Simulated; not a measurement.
# Cu2Sr3Zn2P4, PBE: a self-consistent calculation at fixed positions

Program: an electronic-structure code (development build), plane waves with its own PAW datasets. The cell is a known structure type with other elements put in, then strained and with its atoms displaced. It was generated, and needn't be a real material.

## Input

Lengths are in Å, energies in eV and positions fractional. Keys for the starting density, mixing and convergence are left out.

```yaml
crystal:
  lattice:
    - [4.213375, 0.012106, 0.028092]
    - [-2.096204, 3.591533, -0.035486]
    - [0.101701, -0.089624, 15.59557]
  atoms:
    - { symbol: Cu, position: [0.336203, 0.647151, 0.133473] }
    - { symbol: Cu, position: [0.676252, 0.354042, 0.866325] }
    - { symbol: Sr, position: [0.992307, 0.991175, 0.999072] }
    - { symbol: Zn, position: [0.321134, 0.658757, 0.563997] }
    - { symbol: Zn, position: [0.682878, 0.334178, 0.434403] }
    - { symbol: P, position: [0.291008, 0.627916, 0.864919] }
    - { symbol: P, position: [0.668014, 0.33505, 0.130056] }
    - { symbol: Sr, position: [0.993891, 0.006347, 0.268718] }
    - { symbol: Sr, position: [0.008749, 0.99937, 0.727804] }
    - { symbol: P, position: [0.328435, 0.656061, 0.39137] }
    - { symbol: P, position: [0.697385, 0.32926, 0.613428] }
kpoints:
  mp_grid: { grid: [5, 5, 2], shift: [0.0, 0.0, 0.0] }
magnetization:
  spin_polarized: false
scf:
  occupations: { method: fermi_dirac }
  lower_state_search: "off"
hamiltonian:
  pseudopotentials: { kind: paw }
  xc: pbe
basis:
  ecutwfc: 420
```

## Result

- Free energy: -33551.9027 eV per cell, -3050.1730 eV per atom (its zero depends on the PAW datasets)
- Energy extrapolated to zero smearing: -33551.8886 eV per cell
- Valence electrons: 112
- k-points at the start of the run: 26
- Spin: not polarised

Electrons near each atom are the smooth valence density's integral over a sphere (radii in Å: Cu 1.40, Sr 1.40, Zn 1.40, P 1.39). The spheres may overlap, only waves up to 11 Å⁻¹ are summed, and the values aren't ionic charges.

| Atom | Electrons |
|---|---|
| Cu 1 | 18.62 |
| Cu 2 | 18.65 |
| Sr 3 | 8.10 |
| Zn 4 | 11.19 |
| Zn 5 | 11.19 |
| P 6 | 4.61 |
| P 7 | 4.58 |
| Sr 8 | 8.06 |
| Sr 9 | 8.08 |
| P 10 | 4.54 |
| P 11 | 4.52 |

Long-wave Fourier components of the smooth valence density, as its integral over the cell times exp(-iG·r), in electrons:

| h k l | d, Å | Re | Im |
|---|---|---|---|
| 0 0 1 | 15.594 | 9.70 | 0.16 |
| 0 0 2 | 7.797 | 4.16 | -0.20 |
| 0 0 3 | 5.198 | -24.5 | -0.30 |
| 0 0 4 | 3.898 | -26.9 | 0.49 |
| 1 0 0 | 3.645 | -9.89 | 0.80 |
| 1 -1 0 | 3.626 | -11.6 | 1.23 |
| 0 1 0 | 3.597 | -17.5 | -0.53 |
| 1 0 1 | 3.554 | -11.3 | 1.83 |
| 1 -1 1 | 3.546 | 20.7 | -1.40 |
| 1 0 -1 | 3.545 | 14.2 | -1.02 |
| 1 -1 -1 | 3.519 | -9.93 | 0.43 |
| 0 1 -1 | 3.514 | -11.6 | 0.75 |
| 0 1 1 | 3.496 | 12.0 | -0.10 |
| 1 -1 2 | 3.310 | 20.4 | -0.93 |

This state isn't known to be the ground state.
